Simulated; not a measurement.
# Sn2Li5, PBE: a self-consistent calculation at fixed positions

Program: an electronic-structure code (development build), plane waves with its own PAW datasets. The cell is strained, with displaced atoms. It was generated, and needn't be a real material.

## Input

Lengths are in Å, energies in eV and positions fractional. Keys for the starting density, mixing and convergence are left out.

```yaml
crystal:
  lattice:
    - [2.420062, 4.22817, 0.004036]
    - [-2.424247, 4.230587, -0.004891]
    - [0.013844, -2.820274, 6.770935]
  atoms:
    - { symbol: Sn, position: [0.06548, 0.110843, 0.235888] }
    - { symbol: Sn, position: [0.873792, 0.959206, 0.770479] }
    - { symbol: Li, position: [0.465193, 0.533283, 0.499768] }
    - { symbol: Li, position: [0.185974, 0.213363, 0.638595] }
    - { symbol: Li, position: [0.786422, 0.783066, 0.372983] }
    - { symbol: Li, position: [0.328983, 0.369023, 0.040179] }
    - { symbol: Li, position: [0.642845, 0.644409, 0.945595] }
kpoints:
  mp_grid: { grid: [5, 5, 3], shift: [0.5, 0.5, 0.0] }
magnetization:
  spin_polarized: false
scf:
  occupations: { method: fermi_dirac }
  lower_state_search: "off"
hamiltonian:
  pseudopotentials: { kind: paw }
  xc: pbe
basis:
  ecutwfc: 420
```

## Result

- Free energy: -13074.4519 eV per cell, -1867.7788 eV per atom (its zero depends on the PAW datasets)
- Energy extrapolated to zero smearing: -13074.4277 eV per cell
- Valence electrons: 43
- k-points at the start of the run: 38
- Spin: not polarised

Electrons near each atom are the smooth valence density's integral over a sphere (radii in Å: Sn 1.40, Li 1.40). The spheres may overlap, only waves up to 11 Å⁻¹ are summed, and the values aren't ionic charges.

| Atom | Electrons |
|---|---|
| Sn 1 | 12.21 |
| Sn 2 | 12.23 |
| Li 3 | 2.48 |
| Li 4 | 2.69 |
| Li 5 | 2.69 |
| Li 6 | 2.54 |
| Li 7 | 2.55 |

Long-wave Fourier components of the smooth valence density, as its integral over the cell times exp(-iG·r), in electrons:

| h k l | d, Å | Re | Im |
|---|---|---|---|
| 0 0 1 | 6.771 | 1.54 | 0.30 |
| 1 1 -1 | 4.141 | 15.4 | -0.08 |
| 1 0 0 | 4.117 | 13.4 | 2.64 |
| 0 1 0 | 4.115 | 13.8 | -3.39 |
| 1 1 0 | 3.904 | 6.67 | -0.67 |
| 0 1 -1 | 3.890 | 7.39 | -2.66 |
| 1 0 -1 | 3.878 | 9.60 | 2.62 |
| 0 0 2 | 3.385 | -12.9 | 1.04 |
| 1 1 -2 | 3.250 | -3.54 | 0.47 |
| 1 0 1 | 3.242 | -7.32 | -1.27 |
| 0 1 1 | 3.234 | -5.22 | 1.04 |
| 1 1 1 | 2.929 | -11.4 | 0.85 |
| 0 1 -2 | 2.927 | -10.7 | 2.91 |
| 1 0 -2 | 2.916 | -8.93 | -2.32 |

This state isn't known to be the ground state.
